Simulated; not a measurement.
# PdSn3, a composed functional: a self-consistent calculation at fixed positions

Program: an electronic-structure code (development build), plane waves with its own PAW datasets. The cell matches entry 9009821 of the Crystallography Open Database, at 0.977 times its volume per atom.

## Input

Lengths are in Å, energies in eV and positions fractional. Keys for the starting density, mixing and convergence are left out.

```yaml
crystal:
  lattice:
    - [3.94525318, 0.0, 0.0]
    - [0.0, 3.94525318, 0.0]
    - [0.0, 0.0, 3.94525318]
  atoms:
    - { symbol: Pd, position: [0.0, 0.0, 0.0], spin: 1.0 }
    - { symbol: Sn, position: [0.0, 0.5, 0.5], spin: 0.0 }
    - { symbol: Sn, position: [0.5, 0.0, 0.5], spin: 0.0 }
    - { symbol: Sn, position: [0.5, 0.5, 0.0], spin: 0.0 }
kpoints:
  mp_grid: { grid: [3, 3, 3], shift: [0, 0, 0] }
magnetization:
  spin_polarized: true
scf:
  occupations: { method: fermi_dirac }
hamiltonian:
  pseudopotentials: { kind: paw }
  xc: { preset: r2scan0, exx: 0.068 }
basis:
  ecutwfc: 500
```

## Result

The hybrid ran on the mesh above. Its free energy and density were then corrected to a 5×5×5 mesh, by adding the change that an r2SCAN run showed between the two meshes.

- Free energy: -25095.8272 eV per cell, -6273.9568 eV per atom (its zero depends on the PAW datasets)
- Valence electrons: 60
- k-points at the start of the run: 4
- Spin: collinear, with every site's spin moment under 0.01 μB

Electrons near each atom are the smooth valence density's integral over a sphere (radii in Å: Pd 1.40, Sn 1.40). The spheres may overlap, only waves up to 11 Å⁻¹ are summed, and the values aren't ionic charges.

| Atom | Electrons |
|---|---|
| Pd 1 | 17.81 |
| Sn 2 | 12.83 |
| Sn 3 | 12.83 |
| Sn 4 | 12.83 |

Long-wave Fourier components of the smooth valence density, as its integral over the cell times exp(-iG·r), in electrons:

| h k l | d, Å | Re | Im |
|---|---|---|---|
| 0 0 1 | 3.945 | 3.96 | 0.00 |
| 0 1 0 | 3.945 | 3.96 | 0.00 |
| 1 0 0 | 3.945 | 3.96 | 0.00 |
| 0 1 1 | 2.790 | 3.38 | 0.00 |
| 0 1 -1 | 2.790 | 3.38 | 0.00 |
| 1 0 1 | 2.790 | 3.38 | 0.00 |
| 1 0 -1 | 2.790 | 3.38 | 0.00 |
| 1 1 0 | 2.790 | 3.38 | 0.00 |
| 1 -1 0 | 2.790 | 3.38 | 0.00 |
| 1 1 1 | 2.278 | 27.4 | 0.00 |
| 1 1 -1 | 2.278 | 27.4 | 0.00 |
| 1 -1 1 | 2.278 | 27.4 | 0.00 |
| 1 -1 -1 | 2.278 | 27.4 | 0.00 |
| 0 0 2 | 1.973 | 22.5 | 0.00 |

This state isn't known to be the ground state.
